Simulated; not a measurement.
# Se2CrCu, a composed functional: a self-consistent calculation at fixed positions

Program: an electronic-structure code (development build), plane waves with its own PAW datasets. The cell is strained, with displaced atoms. It was generated, and needn't be a real material.

## Input

Lengths are in Å, energies in eV and positions fractional. Keys for the starting density, mixing and convergence are left out.

```yaml
crystal:
  lattice:
    - [3.616656, -0.011295, 0.064619]
    - [-1.81811, 3.249058, -0.042047]
    - [-1.69809, 1.067036, 6.301121]
  atoms:
    - { symbol: Se, position: [0.295728, 0.704578, 0.803344] }
    - { symbol: Cr, position: [0.971103, 0.99354, 0.005094], spin: 3.0 }
    - { symbol: Cu, position: [0.171876, 0.812169, 0.421376], spin: 1.0 }
    - { symbol: Se, position: [0.818642, 0.394345, 0.207903] }
kpoints:
  mp_grid: { grid: [6, 6, 3], shift: [0, 0, 0] }
magnetization:
  spin_polarized: true
scf:
  occupations: { method: fermi_dirac }
hamiltonian:
  pseudopotentials: { kind: paw }
  xc: { exchange: pbe, correlation: pbe, exx: { coeff: 0.253 } }
basis:
  ecutwfc: 420
```

## Result

- Free energy: -20943.1035 eV per cell, -5235.7759 eV per atom (its zero depends on the PAW datasets)
- Energy extrapolated to zero smearing: -20943.1035 eV per cell
- Valence electrons: 65
- k-points at the start of the run: 56
- Spin: collinear
- Total spin moment of the cell: about 3.0 μB

Electrons near each atom are the smooth valence density's integral over a sphere (radii in Å: Se 1.40, Cr 1.40, Cu 1.40). The spheres may overlap, only waves up to 11 Å⁻¹ are summed, and the values aren't ionic charges. The spin moments are the program's own, from other spheres that don't overlap.

| Atom | Electrons | Spin moment, μB |
|---|---|---|
| Se 1 | 15.27 | -0.10 |
| Cr 2 | 13.63 | 2.67 |
| Cu 3 | 18.77 | 0.00 |
| Se 4 | 15.63 | -0.04 |

Long-wave Fourier components of the smooth valence density, as its integral over the cell times exp(-iG·r), in electrons:

| h k l | d, Å | Re | Im |
|---|---|---|---|
| 0 0 1 | 6.334 | 5.48 | -9.08 |
| 0 1 0 | 3.200 | 3.23 | 18.2 |
| 0 0 2 | 3.167 | -0.74 | 13.2 |
| 1 0 0 | 3.122 | 18.0 | -11.9 |
| 1 -1 -1 | 3.106 | 28.2 | 7.15 |
| 0 1 1 | 3.064 | -8.85 | -7.32 |
| 1 -1 0 | 3.035 | -19.0 | -9.09 |
| 1 0 -1 | 2.965 | -10.0 | 23.0 |
| 0 1 -1 | 2.686 | 9.99 | -11.6 |
| 1 0 1 | 2.660 | 15.0 | 1.40 |
| 1 -1 -2 | 2.594 | 14.3 | 3.68 |
| 1 -1 1 | 2.474 | -3.23 | 15.1 |
| 0 1 2 | 2.460 | 0.51 | 10.8 |
| 1 0 -2 | 2.392 | -9.57 | -6.16 |

This state isn't known to be the ground state.
